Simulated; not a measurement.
# Sb5Na3, PBE: a self-consistent calculation at fixed positions

Program: an electronic-structure code (development build), plane waves with its own PAW datasets. The cell is a known structure type with other elements put in, then strained and with its atoms displaced. It was generated, and needn't be a real material.

## Input

Lengths are in Å, energies in eV and positions fractional. Keys for the starting density, mixing and convergence are left out.

```yaml
crystal:
  lattice:
    - [-3.666494, 3.661985, 3.750173]
    - [3.665277, -3.62411, 3.71108]
    - [3.665607, 3.623223, -3.712297]
  atoms:
    - { symbol: Sb, position: [0.028057, 0.995061, 0.015427] }
    - { symbol: Sb, position: [0.387857, 0.392615, 0.411054] }
    - { symbol: Sb, position: [0.625483, 0.99082, 0.987865] }
    - { symbol: Sb, position: [0.014238, 0.011308, 0.630196] }
    - { symbol: Sb, position: [0.002181, 0.592656, 0.983613] }
    - { symbol: Na, position: [0.990343, 0.499819, 0.516149] }
    - { symbol: Na, position: [0.467703, 0.010437, 0.501952] }
    - { symbol: Na, position: [0.487306, 0.485601, 0.986684] }
kpoints:
  mp_grid: { grid: [4, 4, 4], shift: [0.0, 0.5, 0.5] }
magnetization:
  spin_polarized: false
scf:
  occupations: { method: fermi_dirac }
  lower_state_search: "off"
hamiltonian:
  pseudopotentials: { kind: paw }
  xc: pbe
basis:
  ecutwfc: 420
```

## Result

- Free energy: -36878.4524 eV per cell, -4609.8066 eV per atom (its zero depends on the PAW datasets)
- Energy extrapolated to zero smearing: -36878.3790 eV per cell
- Valence electrons: 102
- k-points at the start of the run: 32
- Spin: not polarised

Electrons near each atom are the smooth valence density's integral over a sphere (radii in Å: Sb 1.40, Na 1.40). The spheres may overlap, only waves up to 11 Å⁻¹ are summed, and the values aren't ionic charges.

| Atom | Electrons |
|---|---|
| Sb 1 | 13.75 |
| Sb 2 | 13.25 |
| Sb 3 | 13.20 |
| Sb 4 | 13.25 |
| Sb 5 | 13.27 |
| Na 6 | 8.38 |
| Na 7 | 8.38 |
| Na 8 | 8.36 |

Long-wave Fourier components of the smooth valence density, as its integral over the cell times exp(-iG·r), in electrons:

| h k l | d, Å | Re | Im |
|---|---|---|---|
| 1 0 0 | 5.239 | 10.8 | -4.40 |
| 1 0 -1 | 5.230 | 11.4 | 1.00 |
| 0 1 0 | 5.228 | 8.96 | -1.95 |
| 0 1 -1 | 5.186 | 10.1 | 3.34 |
| 1 -1 0 | 5.168 | 10.3 | -2.42 |
| 0 0 1 | 5.167 | 9.85 | 5.02 |
| 1 1 -1 | 3.731 | 1.17 | 2.61 |
| 1 -1 -1 | 3.665 | -0.32 | 2.74 |
| 1 -1 1 | 3.643 | 0.05 | 1.67 |
| 2 0 -1 | 3.036 | -2.21 | -28.2 |
| 1 1 0 | 3.035 | -1.37 | 17.0 |
| 1 1 -2 | 3.014 | 0.22 | 22.1 |
| 0 2 -1 | 3.014 | 0.57 | -18.0 |
| 2 -1 -1 | 3.004 | -4.73 | -21.0 |

This state isn't known to be the ground state.
